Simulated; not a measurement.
# PtF6Zn, PBE with spin-orbit coupling: a self-consistent calculation at fixed positions

Program: an electronic-structure code (development build), plane waves with its own PAW datasets. The cell is strained, with displaced atoms. It was generated, and needn't be a real material.

## Input

Lengths are in Å, energies in eV and positions fractional. Keys for the starting density, mixing and convergence are left out.

```yaml
crystal:
  lattice:
    - [2.457795, 4.390025, 0.001485]
    - [-2.314687, 4.307402, -0.055118]
    - [0.004658, -2.927786, 4.532912]
  atoms:
    - { symbol: Pt, position: [0.002102, 0.998264, 0.000146] }
    - { symbol: F, position: [0.239284, 0.639974, 0.749072] }
    - { symbol: F, position: [0.863219, 0.234012, 0.753634] }
    - { symbol: F, position: [0.641228, 0.869769, 0.737242] }
    - { symbol: F, position: [0.770815, 0.346526, 0.254371] }
    - { symbol: F, position: [0.142462, 0.753098, 0.251555] }
    - { symbol: F, position: [0.348704, 0.13426, 0.240076] }
    - { symbol: Zn, position: [0.492618, 0.512, 0.500888] }
kpoints:
  mp_grid: { grid: [5, 5, 4], shift: [0.0, 0.0, 0.0] }
magnetization:
  noncollinear: true
  spin_orbit: true
scf:
  occupations: { method: cold, width: 0.1707 }
hamiltonian:
  pseudopotentials: { kind: paw_fr }
  xc: pbe
basis:
  ecutwfc: 420
```

## Result

- Free energy: -20722.3106 eV per cell, -2590.2888 eV per atom (its zero depends on the PAW datasets)
- Energy extrapolated to zero smearing: -20722.3106 eV per cell
- Valence electrons: 72
- k-points at the start of the run: 51
- Spin: spinor wavefunctions, with every site's spin moment under 0.01 μB

Electrons near each atom are the smooth valence density's integral over a sphere (radii in Å: Pt 1.40, F 0.96, Zn 1.40). The spheres may overlap, only waves up to 11 Å⁻¹ are summed, and the values aren't ionic charges.

| Atom | Electrons |
|---|---|
| Pt 1 | 18.59 |
| F 2 | 6.85 |
| F 3 | 6.83 |
| F 4 | 6.79 |
| F 5 | 6.86 |
| F 6 | 6.83 |
| F 7 | 6.81 |
| Zn 8 | 12.30 |

Long-wave Fourier components of the smooth valence density, as the integral over the cell of the density times exp(-iG·r), in electrons:

| h k l | d, Å | Re | Im |
|---|---|---|---|
| 0 0 1 | 4.514 | 3.70 | 0.04 |
| 1 1 -1 | 4.154 | 5.85 | 0.05 |
| 1 0 0 | 4.066 | 5.18 | -1.03 |
| 0 1 0 | 3.915 | 5.01 | 0.47 |
| 1 1 0 | 3.636 | 27.7 | -0.20 |
| 1 0 -1 | 3.572 | 27.8 | 0.18 |
| 0 1 -1 | 3.564 | 27.3 | -1.38 |
| 1 1 -2 | 2.688 | 11.5 | -2.10 |
| 1 0 1 | 2.665 | 11.6 | -0.81 |
| 0 1 1 | 2.583 | 11.5 | -0.98 |
| 2 1 -1 | 2.515 | 3.98 | 0.35 |
| 1 2 -1 | 2.440 | 3.37 | -0.77 |
| 1 -1 0 | 2.385 | 2.46 | 1.77 |
| 0 1 -2 | 2.292 | -0.79 | 1.81 |

This state isn't known to be the ground state.
